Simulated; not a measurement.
# Sn2Ta2Na2, revPBE: a self-consistent calculation at fixed positions

Program: an electronic-structure code (development build), plane waves with its own PAW datasets. The cell is a known structure type with other elements put in, then strained and with its atoms displaced. It was generated, and needn't be a real material.

## Input

Lengths are in Å, energies in eV and positions fractional. Keys for the starting density, mixing and convergence are left out.

```yaml
crystal:
  lattice:
    - [1.887235, 3.322788, -0.073193]
    - [-1.909068, 3.335394, -0.079942]
    - [0.019777, -0.259095, 11.533539]
  atoms:
    - { symbol: Sn, position: [0.993849, 0.001903, 0.361714] }
    - { symbol: Sn, position: [0.977743, 0.015068, 0.865144] }
    - { symbol: Ta, position: [0.290818, 0.330134, 0.477479] }
    - { symbol: Ta, position: [0.650982, 0.677703, 0.97802] }
    - { symbol: Na, position: [0.736685, 0.654583, 0.65548] }
    - { symbol: Na, position: [0.322024, 0.305414, 0.144445] }
kpoints:
  mp_grid: { grid: [6, 5, 2], shift: [0.5, 0.0, 0.5] }
magnetization:
  spin_polarized: false
scf:
  occupations: { method: methfessel_paxton, width: 0.0281 }
  lower_state_search: "off"
hamiltonian:
  pseudopotentials: { kind: paw }
  xc: revpbe
basis:
  ecutwfc: 420
```

## Result

- Free energy: -34912.0697 eV per cell, -5818.6783 eV per atom (its zero depends on the PAW datasets)
- Energy extrapolated to zero smearing: -34912.0697 eV per cell
- Valence electrons: 72
- k-points at the start of the run: 30
- Spin: not polarised

Electrons near each atom are the smooth valence density's integral over a sphere (radii in Å: Sn 1.40, Ta 1.40, Na 1.40). The spheres may overlap, only waves up to 11 Å⁻¹ are summed, and the values aren't ionic charges.

| Atom | Electrons |
|---|---|
| Sn 1 | 12.65 |
| Sn 2 | 12.67 |
| Ta 3 | 11.25 |
| Ta 4 | 11.28 |
| Na 5 | 8.41 |
| Na 6 | 8.43 |

Long-wave Fourier components of the smooth valence density, as its integral over the cell times exp(-iG·r), in electrons:

| h k l | d, Å | Re | Im |
|---|---|---|---|
| 0 0 1 | 11.524 | 0.71 | 0.12 |
| 0 0 2 | 5.762 | 12.1 | 14.2 |
| 0 0 3 | 3.841 | 0.85 | -0.96 |
| 1 1 0 | 3.326 | -1.18 | -0.23 |
| 0 1 0 | 3.307 | 4.71 | -1.58 |
| 1 0 0 | 3.288 | 7.90 | 1.11 |
| 1 1 -1 | 3.235 | -7.06 | -4.90 |
| 0 1 -1 | 3.200 | 12.2 | 6.12 |
| 1 0 -1 | 3.178 | 9.23 | 3.86 |
| 1 1 1 | 3.158 | 10.8 | -5.60 |
| 0 1 1 | 3.157 | -9.86 | 3.08 |
| 1 0 1 | 3.146 | -16.5 | 6.44 |
| 1 1 -2 | 2.939 | -7.04 | -23.6 |
| 0 1 -2 | 2.900 | -5.71 | -19.8 |

This state isn't known to be the ground state.
